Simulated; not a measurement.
# Ge12Ti12Y12, r2SCAN: a self-consistent calculation at fixed positions

Program: an electronic-structure code (development build), plane waves with its own PAW datasets. The cell is a slab in vacuum. It was generated, and needn't be a real material.

## Input

Lengths are in Å, energies in eV and positions fractional. Keys for the starting density, mixing and convergence are left out.

```yaml
crystal:
  lattice:
    - [8.202524, 0.0, 0.0]
    - [0.901396, -3.998245, 0.0]
    - [0.0, 0.0, 31.540725]
  atoms:
    - { symbol: Ge, position: [0.351665, 0.80005, 0.082565] }
    - { symbol: Ge, position: [0.473005, 0.732672, 0.201398] }
    - { symbol: Ge, position: [0.608887, 0.64604, 0.320141] }
    - { symbol: Ge, position: [0.766581, 0.509713, 0.44952] }
    - { symbol: Ge, position: [0.926271, 0.411684, 0.570777] }
    - { symbol: Ge, position: [0.008279, 0.363777, 0.6996] }
    - { symbol: Ge, position: [0.8545, 1.1e-05, 0.110276] }
    - { symbol: Ge, position: [0.989083, 0.929303, 0.242551] }
    - { symbol: Ge, position: [0.100375, 0.824826, 0.367495] }
    - { symbol: Ge, position: [0.28311, 0.742931, 0.486899] }
    - { symbol: Ge, position: [0.40784, 0.689236, 0.609612] }
    - { symbol: Ge, position: [0.547678, 0.562729, 0.728626] }
    - { symbol: Ti, position: [0.108442, 0.449392, 0.089567] }
    - { symbol: Ti, position: [0.218898, 0.358519, 0.217003] }
    - { symbol: Ti, position: [0.368448, 0.205296, 0.344724] }
    - { symbol: Ti, position: [0.518272, 0.159523, 0.46382] }
    - { symbol: Ti, position: [0.634372, 0.013869, 0.590566] }
    - { symbol: Ti, position: [0.756397, 0.956332, 0.714878] }
    - { symbol: Ti, position: [0.040256, 0.95253, 0.033518] }
    - { symbol: Ti, position: [0.187047, 0.889191, 0.156438] }
    - { symbol: Ti, position: [0.310029, 0.766325, 0.288689] }
    - { symbol: Ti, position: [0.468318, 0.759223, 0.399579] }
    - { symbol: Ti, position: [0.570302, 0.63589, 0.526964] }
    - { symbol: Ti, position: [0.725405, 0.455386, 0.656174] }
    - { symbol: "Y", position: [0.702007, 0.64959, 0.050042] }
    - { symbol: "Y", position: [0.870539, 0.542161, 0.177826] }
    - { symbol: "Y", position: [0.022329, 0.407221, 0.306249] }
    - { symbol: "Y", position: [0.135333, 0.310915, 0.426744] }
    - { symbol: "Y", position: [0.276799, 0.203546, 0.55191] }
    - { symbol: "Y", position: [0.366408, 0.117112, 0.67279] }
    - { symbol: "Y", position: [0.356303, 0.372938, 0.016964] }
    - { symbol: "Y", position: [0.479602, 0.188868, 0.131424] }
    - { symbol: "Y", position: [0.6159, 0.096062, 0.261187] }
    - { symbol: "Y", position: [0.748158, 0.965432, 0.386317] }
    - { symbol: "Y", position: [0.872965, 0.966877, 0.508341] }
    - { symbol: "Y", position: [0.98774, 0.918477, 0.636135] }
kpoints:
  mp_grid: { grid: [3, 5, 1], shift: [0.5, 0.5, 0.0] }
magnetization:
  spin_polarized: false
scf:
  occupations: { method: gaussian, width: 0.2064 }
  lower_state_search: "off"
hamiltonian:
  pseudopotentials: { kind: paw }
  xc: r2scan
basis:
  ecutwfc: 500
```

## Result

- Free energy: -128016.7771 eV per cell, -3556.0216 eV per atom (its zero depends on the PAW datasets)
- Energy extrapolated to zero smearing: -128016.3056 eV per cell
- Valence electrons: 444
- k-points at the start of the run: 8
- Spin: not polarised

Electrons near each atom are the smooth valence density's integral over a sphere (radii in Å: Ge 1.40, Ti 1.40, Y 1.40). The spheres may overlap, only waves up to 11 Å⁻¹ are summed, and the values aren't ionic charges.

| Atom | Electrons |
|---|---|
| Ge 1 | 13.35 |
| Ge 2 | 13.10 |
| Ge 3 | 13.28 |
| Ge 4 | 13.23 |
| Ge 5 | 13.08 |
| Ge 6 | 13.02 |
| Ge 7 | 13.11 |
| Ge 8 | 13.13 |
| Ge 9 | 13.20 |
| Ge 10 | 13.14 |
| Ge 11 | 13.22 |
| Ge 12 | 12.94 |
| Ti 13 | 10.82 |
| Ti 14 | 10.74 |
| Ti 15 | 10.94 |
| Ti 16 | 10.80 |
| Ti 17 | 10.81 |
| Ti 18 | 10.69 |
| Ti 19 | 10.64 |
| Ti 20 | 10.83 |
| Ti 21 | 10.84 |
| Ti 22 | 10.93 |
| Ti 23 | 10.85 |
| Ti 24 | 10.90 |
| Y 25 | 8.77 |
| Y 26 | 8.85 |
| Y 27 | 8.95 |
| Y 28 | 8.92 |
| Y 29 | 8.92 |
| Y 30 | 8.87 |
| Y 31 | 8.89 |
| Y 32 | 8.97 |
| Y 33 | 8.92 |
| Y 34 | 9.02 |
| Y 35 | 8.90 |
| Y 36 | 8.97 |

Long-wave Fourier components of the smooth valence density, as the integral over the cell of the density times exp(-iG·r), in electrons:

| h k l | d, Å | Re | Im |
|---|---|---|---|
| 0 0 1 | 31.541 | -98.0 | -94.7 |
| 0 0 2 | 15.770 | -0.77 | -91.5 |
| 0 0 3 | 10.514 | 31.9 | -35.9 |
| 1 0 0 | 8.002 | -20.4 | -8.16 |
| 0 0 4 | 7.885 | -5.36 | -2.38 |
| 1 0 1 | 7.756 | -15.1 | -24.3 |
| 1 0 -1 | 7.756 | 60.9 | -17.7 |
| 1 0 2 | 7.136 | 0.96 | -15.0 |
| 1 0 -2 | 7.136 | -7.53 | 6.11 |
| 1 0 3 | 6.367 | 7.50 | 3.35 |
| 1 0 -3 | 6.367 | -4.25 | 3.60 |
| 0 0 5 | 6.308 | -29.1 | -17.4 |
| 1 0 4 | 5.616 | -20.1 | 5.62 |
| 1 0 -4 | 5.616 | 6.70 | 2.89 |

This state isn't known to be the ground state.
